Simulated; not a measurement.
# LuRh, PBEsol: a self-consistent calculation at fixed positions

Program: an electronic-structure code (development build), plane waves with its own PAW datasets. The cell matches entry 1523660 of the Crystallography Open Database, at 1.022 times its volume per atom.

## Input

Lengths are in Å, energies in eV and positions fractional. Keys for the starting density, mixing and convergence are left out.

```yaml
crystal:
  lattice:
    - [3.358472, 0.0, 0.0]
    - [0.0, 3.358472, 0.0]
    - [0.0, 0.0, 3.358472]
  atoms:
    - { symbol: Lu, position: [0.0, 0.0, 0.0] }
    - { symbol: Rh, position: [0.5, 0.5, 0.5] }
kpoints:
  mp_grid: { grid: [5, 5, 5], shift: [0.5, 0.5, 0.5] }
magnetization:
  spin_polarized: false
scf:
  occupations: { method: fermi_dirac }
  lower_state_search: "off"
hamiltonian:
  pseudopotentials: { kind: paw }
  xc: pbesol
basis:
  ecutwfc: 420
```

## Result

- Free energy: -20951.8941 eV per cell, -10475.9471 eV per atom (its zero depends on the PAW datasets)
- Energy extrapolated to zero smearing: -20951.8557 eV per cell
- Valence electrons: 42
- k-points at the start of the run: 10
- Spin: not polarised

Electrons near each atom are the smooth valence density's integral over a sphere (radii in Å: Lu 1.40, Rh 1.40). The spheres may overlap, only waves up to 11 Å⁻¹ are summed, and the values aren't ionic charges.

| Atom | Electrons |
|---|---|
| Lu 1 | 23.04 |
| Rh 2 | 16.24 |

Long-wave Fourier components of the smooth valence density, as its integral over the cell times exp(-iG·r), in electrons:

| h k l | d, Å | Re | Im |
|---|---|---|---|
| 0 0 1 | 3.358 | 6.58 | 0.00 |
| 0 1 0 | 3.358 | 6.58 | 0.00 |
| 1 0 0 | 3.358 | 6.58 | 0.00 |
| 0 1 1 | 2.375 | 23.0 | 0.00 |
| 0 1 -1 | 2.375 | 23.0 | 0.00 |
| 1 0 1 | 2.375 | 23.0 | 0.00 |
| 1 0 -1 | 2.375 | 23.0 | 0.00 |
| 1 1 0 | 2.375 | 23.0 | 0.00 |
| 1 -1 0 | 2.375 | 23.0 | 0.00 |
| 1 1 1 | 1.939 | 5.89 | 0.00 |
| 1 1 -1 | 1.939 | 5.89 | 0.00 |
| 1 -1 1 | 1.939 | 5.89 | 0.00 |
| 1 -1 -1 | 1.939 | 5.89 | 0.00 |
| 0 0 2 | 1.679 | 15.0 | 0.00 |

This state isn't known to be the ground state.
